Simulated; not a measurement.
# FeO3Sr, PBE +U: a self-consistent calculation at fixed positions

Program: an electronic-structure code (development build), plane waves with its own PAW datasets. The cell is a known structure type with other elements put in, at an estimated volume. It was generated, and needn't be a real material.

## Input

Lengths are in Å, energies in eV and positions fractional. Keys for the starting density, mixing and convergence are left out.

```yaml
crystal:
  lattice:
    - [3.87817779, 0.0, 0.0]
    - [0.0, 3.87817779, 0.0]
    - [0.0, 0.0, 3.87817779]
  atoms:
    - { symbol: Fe, position: [0.0, 0.0, 0.0], spin: 4.0 }
    - { symbol: O, position: [0.5, 0.0, 0.0] }
    - { symbol: O, position: [0.0, 0.5, 0.0] }
    - { symbol: O, position: [0.0, 0.0, 0.5] }
    - { symbol: Sr, position: [0.5, 0.5, 0.5] }
kpoints:
  mp_grid: { grid: [5, 5, 5], shift: [0.0, 0.0, 0.0] }
magnetization:
  spin_polarized: true
scf:
  occupations: { method: fermi_dirac }
hamiltonian:
  pseudopotentials: { kind: paw }
  xc: pbe
  hubbard:
    projectors: all-electron-ortho-atomic
    sites: [{ species: Fe, l: d, u_eff: 5.16 }]
basis:
  ecutwfc: 420
```

## Result

- Free energy: -9726.4128 eV per cell, -1945.2826 eV per atom (its zero depends on the PAW datasets)
- Energy extrapolated to zero smearing: -9726.3854 eV per cell
- Valence electrons: 44
- k-points at the start of the run: 10
- Spin: collinear
- Total spin moment of the cell: about 4.2 μB

Electrons near each atom are the smooth valence density's integral over a sphere (radii in Å: Fe 1.40, O 0.95, Sr 1.40). The spheres may overlap, only waves up to 11 Å⁻¹ are summed, and the values aren't ionic charges. The spin moments are the program's own, from other spheres that don't overlap.

| Atom | Electrons | Spin moment, μB |
|---|---|---|
| Fe 1 | 16.38 | 3.58 |
| O 2 | 5.68 | 0.06 |
| O 3 | 5.68 | 0.06 |
| O 4 | 5.68 | 0.06 |
| Sr 5 | 8.07 | 0.01 |

Eigenvalues of the Hubbard occupation matrices (spin up; spin down):

- Fe 1 3d: 0.91 0.91 1.00 1.00 1.00; 0.15 0.15 0.15 0.28 0.28

Long-wave Fourier components of the smooth valence density, as its integral over the cell times exp(-iG·r), in electrons:

| h k l | d, Å | Re | Im |
|---|---|---|---|
| 0 0 1 | 3.878 | 11.6 | 0.00 |
| 0 1 0 | 3.878 | 11.6 | 0.00 |
| 1 0 0 | 3.878 | 11.6 | 0.00 |
| 0 1 1 | 2.742 | 10.4 | 0.00 |
| 0 1 -1 | 2.742 | 10.4 | 0.00 |
| 1 0 1 | 2.742 | 10.4 | 0.00 |
| 1 0 -1 | 2.742 | 10.4 | 0.00 |
| 1 1 0 | 2.742 | 10.4 | 0.00 |
| 1 -1 0 | 2.742 | 10.4 | 0.00 |
| 1 1 1 | 2.239 | -4.28 | 0.00 |
| 1 1 -1 | 2.239 | -4.28 | 0.00 |
| 1 -1 1 | 2.239 | -4.28 | 0.00 |
| 1 -1 -1 | 2.239 | -4.28 | 0.00 |
| 0 0 2 | 1.939 | 18.8 | 0.00 |

This state isn't known to be the ground state.
